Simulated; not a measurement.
# Si2DyIr2, PBE: a self-consistent calculation at fixed positions

Program: an electronic-structure code (development build), plane waves with its own PAW datasets. The cell is strained, with displaced atoms. It was generated, and needn't be a real material.

## Input

Lengths are in Å, energies in eV and positions fractional. Keys for the starting density, mixing and convergence are left out.

```yaml
crystal:
  lattice:
    - [0.057532, 3.918623, -0.107678]
    - [4.115044, 0.057532, -0.042112]
    - [2.137859, 2.11994, -5.004693]
  atoms:
    - { symbol: Si, position: [0.377852, 0.393341, 0.237113] }
    - { symbol: Si, position: [0.624792, 0.620239, 0.757784] }
    - { symbol: Dy, position: [0.983668, 0.996356, 0.012633] }
    - { symbol: Ir, position: [0.743401, 0.26751, 0.505122] }
    - { symbol: Ir, position: [0.234167, 0.756562, 0.499516] }
kpoints:
  mp_grid: { grid: [5, 5, 4], shift: [0.0, 0.0, 0.0] }
magnetization:
  spin_polarized: false
scf:
  occupations: { method: tetrahedron }
  lower_state_search: "off"
hamiltonian:
  pseudopotentials: { kind: paw }
  xc: pbe
basis:
  ecutwfc: 420
```

## Result

- Free energy: -35748.2897 eV per cell, -7149.6579 eV per atom (its zero depends on the PAW datasets)
- Valence electrons: 62
- k-points at the start of the run: 51
- Spin: not polarised

Electrons near each atom are the smooth valence density's integral over a sphere (radii in Å: Si 1.40, Dy 1.40, Ir 1.40). The spheres may overlap, only waves up to 11 Å⁻¹ are summed, and the values aren't ionic charges.

| Atom | Electrons |
|---|---|
| Si 1 | 4.16 |
| Si 2 | 4.28 |
| Dy 3 | 17.98 |
| Ir 4 | 16.36 |
| Ir 5 | 16.38 |

Long-wave Fourier components of the smooth valence density, as its integral over the cell times exp(-iG·r), in electrons:

| h k l | d, Å | Re | Im |
|---|---|---|---|
| 0 0 1 | 4.924 | -10.9 | -0.89 |
| 0 1 1 | 3.822 | 13.4 | -0.88 |
| 0 1 0 | 3.769 | 11.0 | 0.52 |
| 1 0 1 | 3.706 | 10.7 | 0.26 |
| 1 0 0 | 3.571 | 12.5 | 1.53 |
| 1 1 1 | 2.875 | -4.87 | 0.87 |
| 1 -1 0 | 2.796 | -4.63 | -1.71 |
| 0 1 2 | 2.590 | 10.9 | -1.41 |
| 1 0 2 | 2.584 | 13.1 | -0.57 |
| 1 1 2 | 2.542 | 27.5 | -0.93 |
| 0 1 -1 | 2.542 | 12.1 | 1.07 |
| 0 0 2 | 2.462 | 25.2 | -2.20 |
| 1 -1 1 | 2.458 | 26.5 | 2.10 |
| 1 0 -1 | 2.451 | 11.0 | 1.90 |

This state isn't known to be the ground state.
